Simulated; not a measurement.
# PbH3Zr, PBEsol with spin-orbit coupling: a self-consistent calculation at fixed positions

Program: an electronic-structure code (development build), plane waves with its own PAW datasets. The cell is a known structure type with other elements put in, at an estimated volume. It was generated, and needn't be a real material.

## Input

Lengths are in Å, energies in eV and positions fractional. Keys for the starting density, mixing and convergence are left out.

```yaml
crystal:
  lattice:
    - [2.871775, 2.875188, 0.0]
    - [2.871775, -2.875188, 0.0]
    - [0.0, 0.0, -4.031211]
  atoms:
    - { symbol: Pb, position: [0.0, 0.0, 0.0] }
    - { symbol: H, position: [0.482, 0.038, 0.5] }
    - { symbol: H, position: [0.962, 0.518, 0.5] }
    - { symbol: H, position: [0.48, 0.52, 0.0] }
    - { symbol: Zr, position: [0.469, 0.531, 0.5] }
kpoints:
  mp_grid: { grid: [5, 5, 5], shift: [0.0, 0.0, 0.0] }
magnetization:
  noncollinear: true
  spin_orbit: true
scf:
  occupations: { method: fermi_dirac }
hamiltonian:
  pseudopotentials: { kind: paw_fr }
  xc: pbesol
basis:
  ecutwfc: 420
```

## Result

- Free energy: -15969.2037 eV per cell, -3193.8407 eV per atom (its zero depends on the PAW datasets)
- Energy extrapolated to zero smearing: -15969.1682 eV per cell
- Valence electrons: 29
- k-points at the start of the run: 27
- Spin: spinor wavefunctions, with every site's spin moment under 0.01 μB

Electrons near each atom are the smooth valence density's integral over a sphere (radii in Å: Pb 1.40, H 0.66, Zr 1.40). The spheres may overlap, only waves up to 11 Å⁻¹ are summed, and the values aren't ionic charges.

| Atom | Electrons |
|---|---|
| Pb 1 | 11.96 |
| H 2 | 0.66 |
| H 3 | 0.66 |
| H 4 | 0.66 |
| Zr 5 | 10.00 |

Long-wave Fourier components of the smooth valence density, as its integral over the cell times exp(-iG·r), in electrons:

| h k l | d, Å | Re | Im |
|---|---|---|---|
| 0 1 0 | 4.064 | 1.15 | 1.51 |
| 1 0 0 | 4.064 | 1.15 | -1.51 |
| 0 0 1 | 4.031 | 1.02 | 0.00 |
| 1 -1 0 | 2.875 | 11.6 | 1.81 |
| 1 1 0 | 2.872 | 12.0 | 0.00 |
| 0 1 1 | 2.862 | 11.8 | -0.90 |
| 0 1 -1 | 2.862 | 11.8 | -0.90 |
| 1 0 1 | 2.862 | 11.8 | 0.90 |
| 1 0 -1 | 2.862 | 11.8 | 0.90 |
| 1 -1 1 | 2.341 | 3.20 | -1.06 |
| 1 -1 -1 | 2.341 | 3.20 | -1.06 |
| 1 1 1 | 2.339 | 2.96 | 0.00 |
| 1 1 -1 | 2.339 | 2.96 | 0.00 |
| 0 2 0 | 2.032 | 8.75 | -1.70 |

This state isn't known to be the ground state.
